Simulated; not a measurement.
# BaNbO3, PBEsol with spin-orbit coupling: a self-consistent calculation at fixed positions

Program: an electronic-structure code (development build), plane waves with its own PAW datasets. The cell matches entry 2002122 of the Crystallography Open Database, at 1.002 times its volume per atom.

## Input

Lengths are in Å, energies in eV and positions fractional. Keys for the starting density, mixing and convergence are left out.

```yaml
crystal:
  lattice:
    - [4.04222593, 0.0, 0.0]
    - [0.0, 4.04222593, 0.0]
    - [0.0, 0.0, 4.04222593]
  atoms:
    - { symbol: Ba, position: [0.5, 0.5, 0.5] }
    - { symbol: Nb, position: [0.0, 0.0, 0.0], spin: 1, spin_axis: [0.0, 0.0, 1.0] }
    - { symbol: O, position: [0.0, 0.0, 0.5] }
    - { symbol: O, position: [0.5, 0.0, 0.0] }
    - { symbol: O, position: [0.0, 0.5, 0.0] }
kpoints:
  mp_grid: { grid: [5, 5, 5], shift: [0.5, 0.5, 0.5] }
magnetization:
  noncollinear: true
  spin_orbit: true
scf:
  occupations: { method: fermi_dirac }
hamiltonian:
  pseudopotentials: { kind: paw_fr }
  xc: pbesol
basis:
  ecutwfc: 420
```

## Result

- Free energy: -12053.4462 eV per cell, -2410.6892 eV per atom (its zero depends on the PAW datasets)
- Energy extrapolated to zero smearing: -12053.4369 eV per cell
- Valence electrons: 41
- k-points at the start of the run: 18
- Spin: spinor wavefunctions, with every site's spin moment under 0.01 μB

Electrons near each atom are the smooth valence density's integral over a sphere (radii in Å: Ba 1.40, Nb 1.40, O 0.95). The spheres may overlap, only waves up to 11 Å⁻¹ are summed, and the values aren't ionic charges.

| Atom | Electrons |
|---|---|
| Ba 1 | 7.44 |
| Nb 2 | 12.06 |
| O 3 | 5.74 |
| O 4 | 5.74 |
| O 5 | 5.74 |

Long-wave Fourier components of the smooth valence density, as its integral over the cell times exp(-iG·r), in electrons:

| h k l | d, Å | Re | Im |
|---|---|---|---|
| 0 0 1 | 4.042 | 8.56 | 0.00 |
| 0 1 0 | 4.042 | 8.56 | 0.00 |
| 1 0 0 | 4.042 | 8.56 | 0.00 |
| 0 1 1 | 2.858 | 5.13 | 0.00 |
| 0 1 -1 | 2.858 | 5.13 | 0.00 |
| 1 0 1 | 2.858 | 5.13 | 0.00 |
| 1 0 -1 | 2.858 | 5.13 | 0.00 |
| 1 1 0 | 2.858 | 5.13 | 0.00 |
| 1 -1 0 | 2.858 | 5.13 | 0.00 |
| 1 1 1 | 2.334 | -7.94 | 0.00 |
| 1 1 -1 | 2.334 | -7.94 | 0.00 |
| 1 -1 1 | 2.334 | -7.94 | 0.00 |
| 1 -1 -1 | 2.334 | -7.94 | 0.00 |
| 0 0 2 | 2.021 | 14.0 | 0.00 |

This state isn't known to be the ground state.
